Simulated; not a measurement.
# Co6W2, PBE: a self-consistent calculation at fixed positions

Program: an electronic-structure code (development build), plane waves with its own PAW datasets. The cell is strained, with displaced atoms. It was generated, and needn't be a real material.

## Input

Lengths are in Å, energies in eV and positions fractional. Keys for the starting density, mixing and convergence are left out.

```yaml
crystal:
  lattice:
    - [2.539498, 4.341113, 0.004484]
    - [-2.549208, 4.346719, -0.003995]
    - [0.006823, 0.000227, 4.056628]
  atoms:
    - { symbol: Co, position: [0.827299, 0.834656, 0.242608] }
    - { symbol: Co, position: [0.1836, 0.649171, 0.759637] }
    - { symbol: Co, position: [0.337838, 0.832123, 0.253372] }
    - { symbol: Co, position: [0.167718, 0.177539, 0.751281] }
    - { symbol: Co, position: [0.826329, 0.327441, 0.251173] }
    - { symbol: Co, position: [0.668775, 0.15946, 0.752497] }
    - { symbol: W, position: [0.328228, 0.337739, 0.241061] }
    - { symbol: W, position: [0.668547, 0.669027, 0.743976] }
kpoints:
  mp_grid: { grid: [4, 4, 5], shift: [0.5, 0.0, 0.5] }
magnetization:
  spin_polarized: false
scf:
  occupations: { method: fermi_dirac }
  lower_state_search: "off"
hamiltonian:
  pseudopotentials: { kind: paw }
  xc: pbe
basis:
  ecutwfc: 420
```

## Result

- Free energy: -51526.8766 eV per cell, -6440.8596 eV per atom (its zero depends on the PAW datasets)
- Energy extrapolated to zero smearing: -51526.7401 eV per cell
- Valence electrons: 130
- k-points at the start of the run: 40
- Spin: not polarised

Electrons near each atom are the smooth valence density's integral over a sphere (radii in Å: Co 1.39, W 1.40). The spheres may overlap, only waves up to 11 Å⁻¹ are summed, and the values aren't ionic charges.

| Atom | Electrons |
|---|---|
| Co 1 | 17.43 |
| Co 2 | 17.49 |
| Co 3 | 17.43 |
| Co 4 | 17.45 |
| Co 5 | 17.42 |
| Co 6 | 17.44 |
| W 7 | 12.99 |
| W 8 | 12.95 |

Long-wave Fourier components of the smooth valence density, as its integral over the cell times exp(-iG·r), in electrons:

| h k l | d, Å | Re | Im |
|---|---|---|---|
| 0 1 0 | 4.395 | 3.19 | -1.06 |
| 1 0 0 | 4.387 | 2.16 | 0.03 |
| 1 1 0 | 4.344 | 3.22 | 1.22 |
| 0 0 1 | 4.057 | 1.64 | 0.00 |
| 0 1 -1 | 2.985 | -10.1 | 1.68 |
| 1 0 1 | 2.983 | 10.9 | -0.60 |
| 0 1 1 | 2.977 | 9.77 | -1.44 |
| 1 0 -1 | 2.974 | -9.74 | -0.52 |
| 1 1 1 | 2.965 | -10.0 | 0.49 |
| 1 1 -1 | 2.965 | 9.72 | 3.82 |
| 1 -1 0 | 2.544 | -10.8 | 5.10 |
| 1 2 0 | 2.519 | -10.9 | -0.90 |
| 2 1 0 | 2.514 | -11.2 | 0.74 |
| 0 2 0 | 2.198 | -34.4 | -0.75 |

This state isn't known to be the ground state.
